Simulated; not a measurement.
# Y2Ni4Si4, r2SCAN: a self-consistent calculation at fixed positions

Program: an electronic-structure code (development build), plane waves with its own PAW datasets. The cell is a known structure type with other elements put in, at an estimated volume. It was generated, and needn't be a real material.

## Input

Lengths are in Å, energies in eV and positions fractional. Keys for the starting density, mixing and convergence are left out.

```yaml
crystal:
  lattice:
    - [4.510969, 2.820364, 0.0]
    - [4.510969, -2.820364, 0.0]
    - [-0.061946, -2.820364, -5.925538]
  atoms:
    - { symbol: "Y", position: [0.838, 0.912, 0.75] }
    - { symbol: "Y", position: [0.162, 0.088, 0.25] }
    - { symbol: Ni, position: [0.544, 0.513, 0.801] }
    - { symbol: Ni, position: [0.186, 0.257, 0.699] }
    - { symbol: Ni, position: [0.456, 0.487, 0.199] }
    - { symbol: Ni, position: [0.814, 0.743, 0.301] }
    - { symbol: Si, position: [0.475, 0.845, 0.978] }
    - { symbol: Si, position: [0.677, 0.503, 0.522] }
    - { symbol: Si, position: [0.525, 0.155, 0.022] }
    - { symbol: Si, position: [0.323, 0.497, 0.478] }
kpoints:
  mp_grid: { grid: [4, 4, 3], shift: [0.5, 0.0, 0.5] }
magnetization:
  spin_polarized: false
scf:
  occupations: { method: fermi_dirac, width: 0.0284 }
  lower_state_search: "off"
hamiltonian:
  pseudopotentials: { kind: paw }
  xc: r2scan
basis:
  ecutwfc: 500
```

## Result

- Free energy: -33658.0264 eV per cell, -3365.8026 eV per atom (its zero depends on the PAW datasets)
- Energy extrapolated to zero smearing: -33658.0209 eV per cell
- Valence electrons: 110
- k-points at the start of the run: 24
- Spin: not polarised

Electrons near each atom are the smooth valence density's integral over a sphere (radii in Å: Y 1.40, Ni 1.38, Si 1.40). The spheres may overlap, only waves up to 11 Å⁻¹ are summed, and the values aren't ionic charges.

| Atom | Electrons |
|---|---|
| Y 1 | 8.91 |
| Y 2 | 8.91 |
| Ni 3 | 18.28 |
| Ni 4 | 18.28 |
| Ni 5 | 18.28 |
| Ni 6 | 18.28 |
| Si 7 | 4.69 |
| Si 8 | 4.69 |
| Si 9 | 4.69 |
| Si 10 | 4.69 |

Long-wave Fourier components of the smooth valence density, as its integral over the cell times exp(-iG·r), in electrons:

| h k l | d, Å | Re | Im |
|---|---|---|---|
| 0 1 0 | 4.444 | -22.0 | 0.00 |
| 1 0 -1 | 4.444 | -22.0 | 0.00 |
| 0 1 1 | 4.427 | 16.8 | 0.00 |
| 1 0 0 | 4.427 | -16.8 | 0.00 |
| 1 1 -1 | 3.607 | 6.49 | 0.00 |
| 1 1 1 | 3.571 | 22.4 | 0.00 |
| 1 0 -2 | 3.054 | 22.7 | 0.00 |
| 0 1 -1 | 3.054 | -22.8 | 0.00 |
| 0 1 2 | 3.038 | -5.40 | 0.00 |
| 1 0 1 | 3.038 | -5.40 | 0.00 |
| 0 0 2 | 2.963 | -49.7 | 0.00 |
| 1 -1 -1 | 2.820 | 8.63 | 0.00 |
| 1 2 0 | 2.595 | -35.3 | 0.00 |
| 2 1 -1 | 2.595 | 35.3 | 0.00 |

This state isn't known to be the ground state.
